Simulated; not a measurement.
# Cs2Ni2Br6, r2SCAN: a self-consistent calculation at fixed positions

Program: an electronic-structure code (development build), plane waves with its own PAW datasets. The cell is strained, with displaced atoms. It was generated, and needn't be a real material.

## Input

Lengths are in Å, energies in eV and positions fractional. Keys for the starting density, mixing and convergence are left out.

```yaml
crystal:
  lattice:
    - [7.659087, -0.113044, 0.101952]
    - [-3.927443, 6.559612, 0.014267]
    - [0.085093, 0.062878, 6.035022]
  atoms:
    - { symbol: Cs, position: [0.373, 0.686968, 0.825412] }
    - { symbol: Cs, position: [0.695855, 0.319171, 0.225074] }
    - { symbol: Ni, position: [0.008833, 0.991938, 0.988108] }
    - { symbol: Ni, position: [0.987672, 0.990702, 0.493076] }
    - { symbol: Br, position: [0.168248, 0.306315, 0.285719] }
    - { symbol: Br, position: [0.857634, 0.194676, 0.787432] }
    - { symbol: Br, position: [0.689813, 0.862107, 0.275547] }
    - { symbol: Br, position: [0.806458, 0.678572, 0.772024] }
    - { symbol: Br, position: [0.138562, 0.817068, 0.242347] }
    - { symbol: Br, position: [0.306778, 0.127517, 0.74958] }
kpoints:
  mp_grid: { grid: [3, 3, 3], shift: [0.0, 0.5, 0.5] }
magnetization:
  spin_polarized: false
scf:
  occupations: { method: gaussian, width: 0.0222 }
  lower_state_search: "off"
hamiltonian:
  pseudopotentials: { kind: paw }
  xc: r2scan
basis:
  ecutwfc: 500
```

## Result

- Free energy: -39829.2623 eV per cell, -3982.9262 eV per atom (its zero depends on the PAW datasets)
- Energy extrapolated to zero smearing: -39829.2611 eV per cell
- Valence electrons: 96
- k-points at the start of the run: 14
- Spin: not polarised

Electrons near each atom are the smooth valence density's integral over a sphere (radii in Å: Cs 1.40, Ni 1.38, Br 1.40). The spheres may overlap, only waves up to 11 Å⁻¹ are summed, and the values aren't ionic charges.

| Atom | Electrons |
|---|---|
| Cs 1 | 6.69 |
| Cs 2 | 6.69 |
| Ni 3 | 17.29 |
| Ni 4 | 17.33 |
| Br 5 | 6.11 |
| Br 6 | 6.10 |
| Br 7 | 6.15 |
| Br 8 | 6.13 |
| Br 9 | 6.12 |
| Br 10 | 6.12 |

Long-wave Fourier components of the smooth valence density, as the integral over the cell of the density times exp(-iG·r), in electrons:

| h k l | d, Å | Re | Im |
|---|---|---|---|
| 1 -1 0 | 6.685 | 33.3 | -0.06 |
| 1 0 0 | 6.510 | 34.5 | 2.37 |
| 0 1 0 | 6.500 | 35.5 | 1.77 |
| 0 0 1 | 6.032 | 4.19 | -0.10 |
| 1 -1 1 | 4.509 | -3.72 | 0.63 |
| 1 0 1 | 4.502 | 0.38 | -3.27 |
| 0 1 1 | 4.469 | -3.18 | 1.86 |
| 1 -1 -1 | 4.449 | -2.14 | -3.61 |
| 0 1 -1 | 4.376 | 0.72 | 1.16 |
| 1 0 -1 | 4.351 | -2.49 | 0.24 |
| 2 -1 0 | 3.827 | 28.9 | -4.06 |
| 1 -2 0 | 3.821 | 29.9 | -5.45 |
| 1 1 0 | 3.723 | 29.7 | -1.57 |
| 2 -2 0 | 3.342 | 17.1 | -1.66 |

This state isn't known to be the ground state. Spin polarisation was switched off, and a magnetic state may lie much lower.
